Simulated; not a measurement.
# Se2Na2Cu2, HSE06: a self-consistent calculation at fixed positions

Program: an electronic-structure code (development build), plane waves with its own PAW datasets. The cell is strained, with displaced atoms. It was generated, and needn't be a real material.

## Input

Lengths are in Å, energies in eV and positions fractional. Keys for the starting density, mixing and convergence are left out.

```yaml
crystal:
  lattice:
    - [4.098218, 0.00582, -0.004944]
    - [0.00582, 4.101811, -0.005079]
    - [-0.008225, -0.008449, 6.801698]
  atoms:
    - { symbol: Se, position: [0.253369, 0.253351, 0.710418] }
    - { symbol: Se, position: [0.713674, 0.74297, 0.319037] }
    - { symbol: Na, position: [0.272961, 0.266926, 0.184606] }
    - { symbol: Na, position: [0.779783, 0.76957, 0.835369] }
    - { symbol: Cu, position: [0.724181, 0.21909, 0.469924], spin: 1.0 }
    - { symbol: Cu, position: [0.176947, 0.778256, 0.544096], spin: 1.0 }
kpoints:
  mp_grid: { grid: [3, 3, 2], shift: [0, 0, 0] }
magnetization:
  spin_polarized: true
scf:
  occupations: { method: cold, width: 0.1148 }
hamiltonian:
  pseudopotentials: { kind: paw }
  xc: hse06
basis:
  ecutwfc: 420
```

## Result

The hybrid ran on the mesh above. Its free energy and density were then corrected to a 5×5×3 mesh, by adding the change that a PBE run showed between the two meshes.

- Free energy: -27166.2969 eV per cell, -4527.7161 eV per atom (its zero depends on the PAW datasets)
- Valence electrons: 88
- k-points at the start of the run: 10
- Spin: collinear, with every site's spin moment under 0.01 μB

Electrons near each atom are the smooth valence density's integral over a sphere (radii in Å: Se 1.40, Na 1.40, Cu 1.40). The spheres may overlap, only waves up to 11 Å⁻¹ are summed, and the values aren't ionic charges.

| Atom | Electrons |
|---|---|
| Se 1 | 15.23 |
| Se 2 | 15.30 |
| Na 3 | 8.32 |
| Na 4 | 8.32 |
| Cu 5 | 18.81 |
| Cu 6 | 18.76 |

Long-wave Fourier components of the smooth valence density, as the integral over the cell of the density times exp(-iG·r), in electrons:

| h k l | d, Å | Re | Im |
|---|---|---|---|
| 0 0 1 | 6.802 | -37.2 | 1.99 |
| 0 1 0 | 4.102 | 5.34 | 0.02 |
| 1 0 0 | 4.098 | 1.73 | 1.09 |
| 0 1 -1 | 3.516 | -8.21 | -2.92 |
| 1 0 -1 | 3.514 | -19.3 | -9.55 |
| 0 1 1 | 3.509 | -2.18 | 0.82 |
| 1 0 1 | 3.506 | 13.9 | 3.79 |
| 0 0 2 | 3.401 | 1.13 | 2.00 |
| 1 1 0 | 2.903 | -6.20 | 10.3 |
| 1 -1 0 | 2.895 | 8.27 | -6.85 |
| 1 1 -1 | 2.674 | -21.3 | -6.52 |
| 1 1 1 | 2.667 | -27.8 | -5.11 |
| 1 -1 1 | 2.664 | 27.6 | 6.36 |
| 1 -1 -1 | 2.664 | 19.3 | 6.44 |

This state isn't known to be the ground state.
